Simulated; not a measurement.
# TaCuN2, HSE06: a self-consistent calculation at fixed positions

Program: an electronic-structure code (development build), plane waves with its own PAW datasets. The cell is strained, with displaced atoms. It was generated, and needn't be a real material.

## Input

Lengths are in Å, energies in eV and positions fractional. Keys for the starting density, mixing and convergence are left out.

```yaml
crystal:
  lattice:
    - [3.202269, 0.015843, 0.009816]
    - [-1.587414, 2.668257, 0.008013]
    - [0.009047, -1.75646, 5.768343]
  atoms:
    - { symbol: Ta, position: [0.469656, 0.963061, 0.499151] }
    - { symbol: Cu, position: [0.028085, 0.018817, 0.019291], spin: 1.0 }
    - { symbol: "N", position: [0.103842, 0.247847, 0.365895] }
    - { symbol: "N", position: [0.882367, 0.745521, 0.630428] }
kpoints:
  mp_grid: { grid: [4, 4, 2], shift: [0, 0, 0] }
magnetization:
  spin_polarized: true
scf:
  occupations: { method: fermi_dirac }
hamiltonian:
  pseudopotentials: { kind: paw }
  xc: hse06
basis:
  ecutwfc: 420
```

## Result

The hybrid ran on the mesh above. Its free energy and density were then corrected to a 7×7×3 mesh, by adding the change that a PBE run showed between the two meshes.

- Free energy: -17324.5488 eV per cell, -4331.1372 eV per atom (its zero depends on the PAW datasets)
- Valence electrons: 42
- k-points at the start of the run: 20
- Spin: collinear, with every site's spin moment under 0.01 μB

Electrons near each atom are the smooth valence density's integral over a sphere (radii in Å: Ta 1.40, Cu 1.40, N 1.02). The spheres may overlap, only waves up to 11 Å⁻¹ are summed, and the values aren't ionic charges.

| Atom | Electrons |
|---|---|
| Ta 1 | 12.40 |
| Cu 2 | 18.37 |
| N 3 | 5.34 |
| N 4 | 5.30 |

Long-wave Fourier components of the smooth valence density, as its integral over the cell times exp(-iG·r), in electrons:

| h k l | d, Å | Re | Im |
|---|---|---|---|
| 0 0 1 | 5.777 | 0.74 | -2.24 |
| 0 0 2 | 2.888 | 19.5 | -3.42 |
| 1 0 0 | 2.730 | 13.1 | -3.35 |
| 1 -1 0 | 2.702 | 12.3 | -0.46 |
| 0 1 -1 | 2.641 | 13.1 | -1.17 |
| 1 0 -1 | 2.622 | 18.7 | 0.25 |
| 1 -1 1 | 2.609 | 19.7 | -2.60 |
| 0 1 0 | 2.564 | 18.4 | -0.38 |
| 1 0 1 | 2.339 | 11.4 | -3.15 |
| 1 -1 -1 | 2.313 | 11.9 | 0.53 |
| 0 1 -2 | 2.267 | 11.6 | 2.57 |
| 1 0 -2 | 2.148 | 4.70 | 0.03 |
| 1 -1 2 | 2.148 | 3.51 | -3.66 |
| 0 1 1 | 2.128 | 4.41 | -3.89 |

This state isn't known to be the ground state.
